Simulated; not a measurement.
# Mg5Br10, PBE: a self-consistent calculation at fixed positions

Program: an electronic-structure code (development build), plane waves with its own PAW datasets. The cell is a slab in vacuum. It was generated, and needn't be a real material.

## Input

Lengths are in Å, energies in eV and positions fractional. Keys for the starting density, mixing and convergence are left out.

```yaml
crystal:
  lattice:
    - [7.523864, 0.0, 0.0]
    - [-0.965207, -3.750869, 0.0]
    - [0.0, 0.0, 23.521959]
  atoms:
    - { symbol: Mg, position: [0.112323, 0.798512, 0.061025] }
    - { symbol: Mg, position: [0.333598, 0.376809, 0.18562] }
    - { symbol: Mg, position: [0.536538, 0.0058, 0.318075] }
    - { symbol: Mg, position: [0.775951, 0.641138, 0.450114] }
    - { symbol: Mg, position: [9.1e-05, 0.236567, 0.578272] }
    - { symbol: Br, position: [0.367993, 0.421721, 0.075855] }
    - { symbol: Br, position: [0.609862, 0.031426, 0.205148] }
    - { symbol: Br, position: [0.814966, 0.641382, 0.333614] }
    - { symbol: Br, position: [0.053254, 0.231263, 0.456639] }
    - { symbol: Br, position: [0.261682, 0.924606, 0.580929] }
    - { symbol: Br, position: [0.850066, 0.188789, 0.057001] }
    - { symbol: Br, position: [0.055798, 0.795191, 0.181517] }
    - { symbol: Br, position: [0.312176, 0.444081, 0.309147] }
    - { symbol: Br, position: [0.509987, 0.001396, 0.43297] }
    - { symbol: Br, position: [0.72852, 0.629472, 0.555561] }
kpoints:
  mp_grid: { grid: [3, 5, 1], shift: [0.5, 0.0, 0.0] }
magnetization:
  spin_polarized: false
scf:
  occupations: { method: fermi_dirac }
  lower_state_search: "off"
hamiltonian:
  pseudopotentials: { kind: paw }
  xc: pbe
basis:
  ecutwfc: 420
```

## Result

- Free energy: -37471.1175 eV per cell, -2498.0745 eV per atom (its zero depends on the PAW datasets)
- Energy extrapolated to zero smearing: -37471.1175 eV per cell
- Valence electrons: 120
- k-points at the start of the run: 8
- Spin: not polarised

Electrons near each atom are the smooth valence density's integral over a sphere (radii in Å: Mg 1.40, Br 1.40). The spheres may overlap, only waves up to 11 Å⁻¹ are summed, and the values aren't ionic charges.

| Atom | Electrons |
|---|---|
| Mg 1 | 8.73 |
| Mg 2 | 8.76 |
| Mg 3 | 8.94 |
| Mg 4 | 8.85 |
| Mg 5 | 8.70 |
| Br 6 | 6.12 |
| Br 7 | 6.08 |
| Br 8 | 6.10 |
| Br 9 | 6.08 |
| Br 10 | 6.06 |
| Br 11 | 6.06 |
| Br 12 | 6.07 |
| Br 13 | 6.15 |
| Br 14 | 6.11 |
| Br 15 | 6.11 |

Long-wave Fourier components of the smooth valence density, as its integral over the cell times exp(-iG·r), in electrons:

| h k l | d, Å | Re | Im |
|---|---|---|---|
| 0 0 1 | 23.522 | -23.3 | -50.1 |
| 0 0 2 | 11.761 | 16.5 | -18.3 |
| 0 0 3 | 7.841 | -6.92 | -2.84 |
| 1 0 0 | 7.287 | 3.02 | -2.11 |
| 1 0 1 | 6.960 | -2.51 | -2.58 |
| 1 0 -1 | 6.960 | 3.51 | -29.8 |
| 1 0 2 | 6.194 | 2.95 | -7.75 |
| 1 0 -2 | 6.194 | 38.3 | 22.8 |
| 0 0 4 | 5.880 | -3.42 | -19.1 |
| 1 0 3 | 5.338 | -1.07 | -2.00 |
| 1 0 -3 | 5.338 | -9.08 | 5.20 |
| 0 0 5 | 4.704 | 7.50 | -4.73 |
| 1 0 4 | 4.576 | -4.17 | -1.69 |
| 1 0 -4 | 4.576 | 3.39 | 12.5 |

This state isn't known to be the ground state.
